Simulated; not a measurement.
# Rh4Lu2Si4, PBE: a self-consistent calculation at fixed positions

Program: an electronic-structure code (development build), plane waves with its own PAW datasets. The cell is strained, with displaced atoms. It was generated, and needn't be a real material.

## Input

Lengths are in Å, energies in eV and positions fractional. Keys for the starting density, mixing and convergence are left out.

```yaml
crystal:
  lattice:
    - [-2.022888, 2.030466, 5.005232]
    - [4.057276, 0.009319, 0.000884]
    - [0.018639, 8.100905, 0.016048]
  atoms:
    - { symbol: Rh, position: [0.500396, 0.215937, 0.613936] }
    - { symbol: Rh, position: [0.525168, 0.238513, 0.123091] }
    - { symbol: Rh, position: [0.521218, 0.717488, 0.877512] }
    - { symbol: Rh, position: [0.436774, 0.752652, 0.39587] }
    - { symbol: Lu, position: [0.988285, 0.998254, 0.994596] }
    - { symbol: Lu, position: [0.013221, 0.037188, 0.491326] }
    - { symbol: Si, position: [0.697564, 0.389596, 0.328363] }
    - { symbol: Si, position: [0.745906, 0.380544, 0.816767] }
    - { symbol: Si, position: [0.291468, 0.649003, 0.199616] }
    - { symbol: Si, position: [0.26927, 0.576598, 0.685854] }
kpoints:
  mp_grid: { grid: [4, 5, 3], shift: [0.0, 0.5, 0.5] }
magnetization:
  spin_polarized: false
scf:
  occupations: { method: fermi_dirac }
  lower_state_search: "off"
hamiltonian:
  pseudopotentials: { kind: paw }
  xc: pbe
basis:
  ecutwfc: 420
```

## Result

- Free energy: -57627.0255 eV per cell, -5762.7025 eV per atom (its zero depends on the PAW datasets)
- Energy extrapolated to zero smearing: -57626.9290 eV per cell
- Valence electrons: 134
- k-points at the start of the run: 31
- Spin: not polarised

Electrons near each atom are the smooth valence density's integral over a sphere (radii in Å: Rh 1.40, Lu 1.40, Si 1.40). The spheres may overlap, only waves up to 11 Å⁻¹ are summed, and the values aren't ionic charges.

| Atom | Electrons |
|---|---|
| Rh 1 | 16.77 |
| Rh 2 | 16.82 |
| Rh 3 | 16.66 |
| Rh 4 | 17.03 |
| Lu 5 | 22.77 |
| Lu 6 | 22.82 |
| Si 7 | 4.14 |
| Si 8 | 4.07 |
| Si 9 | 4.40 |
| Si 10 | 4.11 |

Long-wave Fourier components of the smooth valence density, as its integral over the cell times exp(-iG·r), in electrons:

| h k l | d, Å | Re | Im |
|---|---|---|---|
| 0 0 1 | 7.498 | -2.26 | 0.25 |
| 1 0 1 | 5.159 | -2.27 | 10.2 |
| 1 0 0 | 5.002 | -15.0 | -1.58 |
| 0 1 0 | 3.760 | 33.8 | -4.32 |
| 1 0 2 | 3.760 | 33.7 | 3.70 |
| 1 -1 0 | 3.759 | 28.1 | 3.03 |
| 0 0 2 | 3.749 | 39.1 | 3.59 |
| 1 0 -1 | 3.582 | 4.00 | 10.2 |
| 0 1 1 | 3.577 | -3.51 | 2.38 |
| 1 -1 1 | 3.564 | 4.70 | 3.97 |
| 1 -1 -1 | 3.188 | 8.09 | -6.90 |
| 0 1 -1 | 3.180 | -1.08 | 5.03 |
| 0 1 2 | 2.873 | -3.35 | -4.70 |
| 1 -1 2 | 2.860 | -4.00 | 11.1 |

This state isn't known to be the ground state.
